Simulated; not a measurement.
# O7As2Mg2, r2SCAN: a self-consistent calculation at fixed positions

Program: an electronic-structure code (development build), plane waves with its own PAW datasets. The cell is a slab in vacuum. It was generated, and needn't be a real material.

## Input

Lengths are in Å, energies in eV and positions fractional. Keys for the starting density, mixing and convergence are left out.

```yaml
crystal:
  lattice:
    - [4.517854, 0.0, 0.0]
    - [0.745615, -5.26801, 0.0]
    - [0.0, 0.0, 21.65908869]
  atoms:
    - { symbol: O, position: [0.439131, 0.869222, 0.55537593] }
    - { symbol: O, position: [0.793939, 0.503647, 0.44590171] }
    - { symbol: O, position: [0.927623, 0.648003, 0.60755505] }
    - { symbol: O, position: [0.367744, 0.282391, 0.48707521] }
    - { symbol: As, position: [0.209312, 0.102516, 0.52029812] }
    - { symbol: As, position: [0.894758, 0.724174, 0.41352576] }
    - { symbol: O, position: [0.937044, 0.221504, 0.55874213] }
    - { symbol: O, position: [0.397369, 0.321812, 0.60685226] }
    - { symbol: O, position: [0.022264, 0.951361, 0.46824755] }
    - { symbol: Mg, position: [0.63534, 0.527301, 0.53540218] }
    - { symbol: Mg, position: [0.492686, 0.29256, 0.39244495] }
kpoints:
  mp_grid: { grid: [4, 4, 1], shift: [0.5, 0.0, 0.0] }
magnetization:
  spin_polarized: false
scf:
  occupations: { method: fermi_dirac }
  lower_state_search: "off"
hamiltonian:
  pseudopotentials: { kind: paw }
  xc: r2scan
efield:
  axis: 3
  dipole_correction: true
basis:
  ecutwfc: 500
```

## Result

- Free energy: -17546.0675 eV per cell, -1595.0970 eV per atom (its zero depends on the PAW datasets)
- Energy extrapolated to zero smearing: -17545.9193 eV per cell
- Valence electrons: 92
- k-points at the start of the run: 8
- Spin: not polarised

Electrons near each atom are the smooth valence density's integral over a sphere (radii in Å: O 0.95, As 1.40, Mg 1.40). The spheres may overlap, only waves up to 11 Å⁻¹ are summed, and the values aren't ionic charges.

| Atom | Electrons |
|---|---|
| O 1 | 5.76 |
| O 2 | 6.10 |
| O 3 | 5.14 |
| O 4 | 6.21 |
| As 5 | 18.58 |
| As 6 | 15.72 |
| O 7 | 5.92 |
| O 8 | 5.19 |
| O 9 | 5.89 |
| Mg 10 | 9.52 |
| Mg 11 | 8.75 |

Long-wave Fourier components of the smooth valence density, as the integral over the cell of the density times exp(-iG·r), in electrons:

| h k l | d, Å | Re | Im |
|---|---|---|---|
| 0 0 1 | 21.659 | -82.6 | -1.63 |
| 0 0 2 | 10.829 | 58.4 | 1.90 |
| 0 0 3 | 7.220 | -28.7 | -0.22 |
| 0 0 4 | 5.415 | 3.43 | -3.17 |
| 0 1 0 | 5.268 | -4.77 | -7.19 |
| 0 1 1 | 5.119 | 5.62 | 7.89 |
| 0 1 -1 | 5.119 | -0.18 | 6.08 |
| 0 1 2 | 4.737 | -3.24 | -8.74 |
| 0 1 -2 | 4.737 | 8.14 | -4.58 |
| 1 0 0 | 4.473 | 2.64 | 1.22 |
| 1 0 1 | 4.381 | 2.58 | -1.61 |
| 1 0 -1 | 4.381 | -8.09 | 1.39 |
| 0 0 5 | 4.332 | 10.8 | 7.52 |
| 0 1 3 | 4.256 | -0.33 | 10.3 |

This state isn't known to be the ground state.
